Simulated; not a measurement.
# OF5, a composed functional: a self-consistent calculation at fixed positions

Program: an electronic-structure code (development build), plane waves with its own PAW datasets. The cell is a known structure type with other elements put in, at an estimated volume. It was generated, and needn't be a real material.

## Input

Lengths are in Å, energies in eV and positions fractional. Keys for the starting density, mixing and convergence are left out.

```yaml
crystal:
  lattice:
    - [0.0, 0.0, 4.185666]
    - [3.051697, -3.051697, 2.092833]
    - [3.051697, 3.051697, -2.092833]
  atoms:
    - { symbol: O, position: [0.0, 0.0, 0.0] }
    - { symbol: F, position: [0.113, 0.172, 0.398] }
    - { symbol: F, position: [0.285, 0.602, 0.172] }
    - { symbol: F, position: [0.887, 0.828, 0.602] }
    - { symbol: F, position: [0.715, 0.398, 0.828] }
    - { symbol: F, position: [0.5, 0.0, 0.0] }
kpoints:
  mp_grid: { grid: [5, 4, 4], shift: [0.0, 0.5, 0.5] }
magnetization:
  spin_polarized: false
scf:
  occupations: { method: methfessel_paxton, width: 0.0933 }
  lower_state_search: "off"
hamiltonian:
  pseudopotentials: { kind: paw }
  xc: { exchange: r2scan, correlation: pbe }
basis:
  ecutwfc: 500
```

## Result

- Free energy: -4593.7521 eV per cell, -765.6253 eV per atom (its zero depends on the PAW datasets)
- Energy extrapolated to zero smearing: -4593.7500 eV per cell
- Valence electrons: 41
- k-points at the start of the run: 40
- Spin: not polarised

Electrons near each atom are the smooth valence density's integral over a sphere (radii in Å: O 0.95, F 0.96). The spheres may overlap, only waves up to 11 Å⁻¹ are summed, and the values aren't ionic charges.

| Atom | Electrons |
|---|---|
| O 1 | 4.94 |
| F 2 | 6.36 |
| F 3 | 6.36 |
| F 4 | 6.36 |
| F 5 | 6.36 |
| F 6 | 6.36 |

Long-wave Fourier components of the smooth valence density, as its integral over the cell times exp(-iG·r), in electrons:

| h k l | d, Å | Re | Im |
|---|---|---|---|
| 0 0 1 | 4.316 | 6.82 | 0.00 |
| 0 1 0 | 4.316 | 6.82 | 0.00 |
| 1 0 0 | 3.452 | 4.74 | 0.00 |
| 1 1 0 | 3.452 | 4.74 | 0.00 |
| 1 0 -1 | 3.452 | 4.74 | 0.00 |
| 1 1 -1 | 3.452 | 4.74 | 0.00 |
| 0 1 1 | 3.052 | 1.23 | 0.00 |
| 0 1 -1 | 3.052 | 1.23 | 0.00 |
| 1 2 0 | 2.286 | -18.5 | 0.00 |
| 1 0 1 | 2.286 | -18.5 | 0.00 |
| 1 0 -2 | 2.286 | 3.27 | 0.00 |
| 1 1 1 | 2.286 | 3.27 | 0.00 |
| 1 1 -2 | 2.286 | -18.5 | 0.00 |
| 1 2 -1 | 2.286 | 3.27 | 0.00 |

This state isn't known to be the ground state.
